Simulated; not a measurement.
# Eu4Pd2Si5, a composed functional: a self-consistent calculation at fixed positions

Program: an electronic-structure code (development build), plane waves with its own PAW datasets. The cell is a crystal's, with a point defect. It was generated, and needn't be a real material.

## Input

Lengths are in Å, energies in eV and positions fractional. Keys for the starting density, mixing and convergence are left out.

```yaml
crystal:
  lattice:
    - [4.091855, 6.986658, 0.114619]
    - [-4.056935, 6.966497, 0.123292]
    - [-0.004544, 0.071971, 4.222596]
  atoms:
    - { symbol: Eu, position: [0.484426, 0.51543, 0.990813] }
    - { symbol: Eu, position: [0.515158, 0.003965, 0.019188] }
    - { symbol: Eu, position: [0.00234, 0.495365, 0.060458] }
    - { symbol: Pd, position: [0.352334, 0.33762, 0.523616] }
    - { symbol: Pd, position: [0.666397, 0.654807, 0.492043] }
    - { symbol: Si, position: [0.150233, 0.150114, 0.517239] }
    - { symbol: Si, position: [0.805441, 0.322195, 0.533968] }
    - { symbol: Si, position: [0.652555, 0.175869, 0.503354] }
    - { symbol: Si, position: [0.831717, 0.855127, 0.505531] }
    - { symbol: Si, position: [0.309737, 0.848115, 0.461107] }
    - { symbol: Eu, position: [0.959838, 0.036651, 0.979415] }
kpoints:
  mp_grid: { grid: [3, 3, 4], shift: [0.5, 0.0, 0.0] }
magnetization:
  spin_polarized: false
scf:
  occupations: { method: fermi_dirac }
  lower_state_search: "off"
hamiltonian:
  pseudopotentials: { kind: paw }
  xc: { exchange: pbe, correlation: vwn5 }
basis:
  ecutwfc: 420
```

## Result

- Free energy: -52640.0275 eV per cell, -4785.4570 eV per atom (its zero depends on the PAW datasets)
- Energy extrapolated to zero smearing: -52639.1988 eV per cell
- Valence electrons: 124
- k-points at the start of the run: 19
- Spin: not polarised

Electrons near each atom are the smooth valence density's integral over a sphere (radii in Å: Eu 1.40, Pd 1.40, Si 1.40). The spheres may overlap, only waves up to 11 Å⁻¹ are summed, and the values aren't ionic charges.

| Atom | Electrons |
|---|---|
| Eu 1 | 14.80 |
| Eu 2 | 14.79 |
| Eu 3 | 14.75 |
| Pd 4 | 17.57 |
| Pd 5 | 17.52 |
| Si 6 | 3.64 |
| Si 7 | 3.92 |
| Si 8 | 4.29 |
| Si 9 | 3.48 |
| Si 10 | 3.51 |
| Eu 11 | 14.90 |

Long-wave Fourier components of the smooth valence density, as its integral over the cell times exp(-iG·r), in electrons:

| h k l | d, Å | Re | Im |
|---|---|---|---|
| 1 0 0 | 7.051 | -17.0 | 7.51 |
| 0 1 0 | 7.021 | -12.4 | -6.44 |
| 1 1 0 | 6.973 | -9.77 | 0.10 |
| 0 0 1 | 4.221 | 8.73 | -2.06 |
| 1 -1 0 | 4.074 | 24.7 | 6.25 |
| 2 1 0 | 4.047 | 20.6 | -3.35 |
| 1 2 0 | 4.029 | 25.8 | -0.23 |
| 1 1 1 | 3.667 | 7.34 | 9.51 |
| 0 1 1 | 3.648 | 15.0 | 2.52 |
| 1 0 1 | 3.646 | 13.9 | -2.37 |
| 1 0 -1 | 3.597 | 11.4 | 2.61 |
| 0 1 -1 | 3.587 | 8.54 | -2.87 |
| 1 1 -1 | 3.558 | 12.0 | -4.90 |
| 2 0 0 | 3.526 | 27.5 | 6.83 |

This state isn't known to be the ground state.
